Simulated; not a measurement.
# B2P2, BLYP: a self-consistent calculation at fixed positions

Program: an electronic-structure code (development build), plane waves with its own PAW datasets. The cell is disordered. It was generated, and needn't be a real material.

## Input

Lengths are in Å, energies in eV and positions fractional. Keys for the starting density, mixing and convergence are left out.

```yaml
crystal:
  lattice:
    - [3.799084, -0.184749, -0.010549]
    - [0.115636, 4.031265, 0.518917]
    - [-0.356391, 0.256593, 3.191747]
  atoms:
    - { symbol: B, position: [0.417647, 0.195089, 0.435164] }
    - { symbol: B, position: [0.250999, 0.673759, 0.049471] }
    - { symbol: P, position: [0.969009, 0.190083, 0.864173] }
    - { symbol: P, position: [0.78663, 0.748621, 0.445015] }
kpoints:
  mp_grid: { grid: [5, 5, 6], shift: [0.5, 0.0, 0.0] }
magnetization:
  spin_polarized: false
scf:
  occupations: { method: fermi_dirac }
  lower_state_search: "off"
hamiltonian:
  pseudopotentials: { kind: paw }
  xc: blyp
basis:
  ecutwfc: 420
```

## Result

- Free energy: -1825.8291 eV per cell, -456.4573 eV per atom (its zero depends on the PAW datasets)
- Energy extrapolated to zero smearing: -1825.7994 eV per cell
- Valence electrons: 16
- k-points at the start of the run: 76
- Spin: not polarised

Electrons near each atom are the smooth valence density's integral over a sphere (radii in Å: B 1.15, P 1.39). The spheres may overlap, only waves up to 11 Å⁻¹ are summed, and the values aren't ionic charges.

| Atom | Electrons |
|---|---|
| B 1 | 2.46 |
| B 2 | 2.49 |
| P 3 | 4.68 |
| P 4 | 4.61 |

Long-wave Fourier components of the smooth valence density, as its integral over the cell times exp(-iG·r), in electrons:

| h k l | d, Å | Re | Im |
|---|---|---|---|
| 0 1 0 | 3.982 | 0.75 | 0.09 |
| 1 0 0 | 3.777 | 1.56 | 0.33 |
| 0 0 1 | 3.134 | -0.48 | -0.18 |
| 0 1 1 | 2.746 | 0.89 | 0.15 |
| 1 1 0 | 2.746 | -0.49 | 0.37 |
| 1 -1 0 | 2.736 | 0.83 | 0.49 |
| 1 0 -1 | 2.562 | 1.52 | -2.47 |
| 1 -1 -1 | 2.333 | -0.57 | 1.73 |
| 1 0 1 | 2.286 | 0.65 | -0.18 |
| 0 1 -1 | 2.252 | -1.01 | -0.12 |
| 1 1 1 | 2.124 | 2.11 | -0.09 |
| 1 1 -1 | 2.011 | 0.72 | -0.60 |
| 0 2 0 | 1.991 | -1.10 | -0.84 |
| 2 0 0 | 1.889 | -0.14 | 0.42 |

This state isn't known to be the ground state.
